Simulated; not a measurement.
# NaAgZr2F11, r2SCAN: a self-consistent calculation at fixed positions

Program: an electronic-structure code (development build), plane waves with its own PAW datasets. The cell is a known structure type with other elements put in, at an estimated volume. It was generated, and needn't be a real material.

## Input

Lengths are in Å, energies in eV and positions fractional. Keys for the starting density, mixing and convergence are left out.

```yaml
crystal:
  lattice:
    - [4.66748, 3.463167, 0.0]
    - [4.66748, -3.463167, 0.0]
    - [3.509162, 0.0, -7.125281]
  atoms:
    - { symbol: Na, position: [0.0, 0.0, 0.0] }
    - { symbol: Ag, position: [0.0, 0.0, 0.5] }
    - { symbol: Zr, position: [0.50168, 0.50168, 0.76714] }
    - { symbol: Zr, position: [0.49832, 0.49832, 0.23286] }
    - { symbol: F, position: [0.5, 0.5, 0.5] }
    - { symbol: F, position: [0.331, 0.669, 0.0] }
    - { symbol: F, position: [0.669, 0.331, 0.0] }
    - { symbol: F, position: [0.2537, 0.2537, 0.3511] }
    - { symbol: F, position: [0.7463, 0.7463, 0.6489] }
    - { symbol: F, position: [0.2652, 0.2652, 0.8918] }
    - { symbol: F, position: [0.7348, 0.7348, 0.1082] }
    - { symbol: F, position: [0.222, 0.8012, 0.6926] }
    - { symbol: F, position: [0.1988, 0.778, 0.3074] }
    - { symbol: F, position: [0.778, 0.1988, 0.3074] }
    - { symbol: F, position: [0.8012, 0.222, 0.6926] }
kpoints:
  mp_grid: { grid: [4, 4, 3], shift: [0.0, 0.0, 0.0] }
magnetization:
  spin_polarized: false
scf:
  occupations: { method: fermi_dirac }
  lower_state_search: "off"
hamiltonian:
  pseudopotentials: { kind: paw }
  xc: r2scan
basis:
  ecutwfc: 500
```

## Result

- Free energy: -26407.9562 eV per cell, -1760.5304 eV per atom (its zero depends on the PAW datasets)
- Energy extrapolated to zero smearing: -26407.8567 eV per cell
- Valence electrons: 129
- k-points at the start of the run: 17
- Spin: not polarised

Electrons near each atom are the smooth valence density's integral over a sphere (radii in Å: Na 1.40, Ag 1.40, Zr 1.40, F 0.96). The spheres may overlap, only waves up to 11 Å⁻¹ are summed, and the values aren't ionic charges.

| Atom | Electrons |
|---|---|
| Na 1 | 8.32 |
| Ag 2 | 17.95 |
| Zr 3 | 10.14 |
| Zr 4 | 10.14 |
| F 5 | 6.78 |
| F 6 | 6.77 |
| F 7 | 6.77 |
| F 8 | 6.75 |
| F 9 | 6.75 |
| F 10 | 6.75 |
| F 11 | 6.75 |
| F 12 | 6.75 |
| F 13 | 6.75 |
| F 14 | 6.75 |
| F 15 | 6.75 |

Long-wave Fourier components of the smooth valence density, as its integral over the cell times exp(-iG·r), in electrons:

| h k l | d, Å | Re | Im |
|---|---|---|---|
| 0 0 1 | 7.125 | -7.16 | 0.00 |
| 0 1 0 | 5.337 | -1.64 | 0.00 |
| 1 0 0 | 5.337 | -1.64 | 0.00 |
| 0 1 1 | 5.000 | -14.9 | 0.00 |
| 1 0 1 | 5.000 | -14.9 | 0.00 |
| 1 1 1 | 4.607 | -8.16 | 0.00 |
| 1 1 0 | 4.187 | 56.2 | 0.00 |
| 0 1 -1 | 3.790 | -9.41 | 0.00 |
| 1 0 -1 | 3.790 | -9.41 | 0.00 |
| 1 1 2 | 3.613 | 3.95 | 0.00 |
| 0 0 2 | 3.563 | 6.70 | 0.00 |
| 1 -1 0 | 3.463 | 36.3 | 0.00 |
| 0 1 2 | 3.445 | 39.7 | 0.00 |
| 1 0 2 | 3.445 | 39.7 | 0.00 |

This state isn't known to be the ground state.
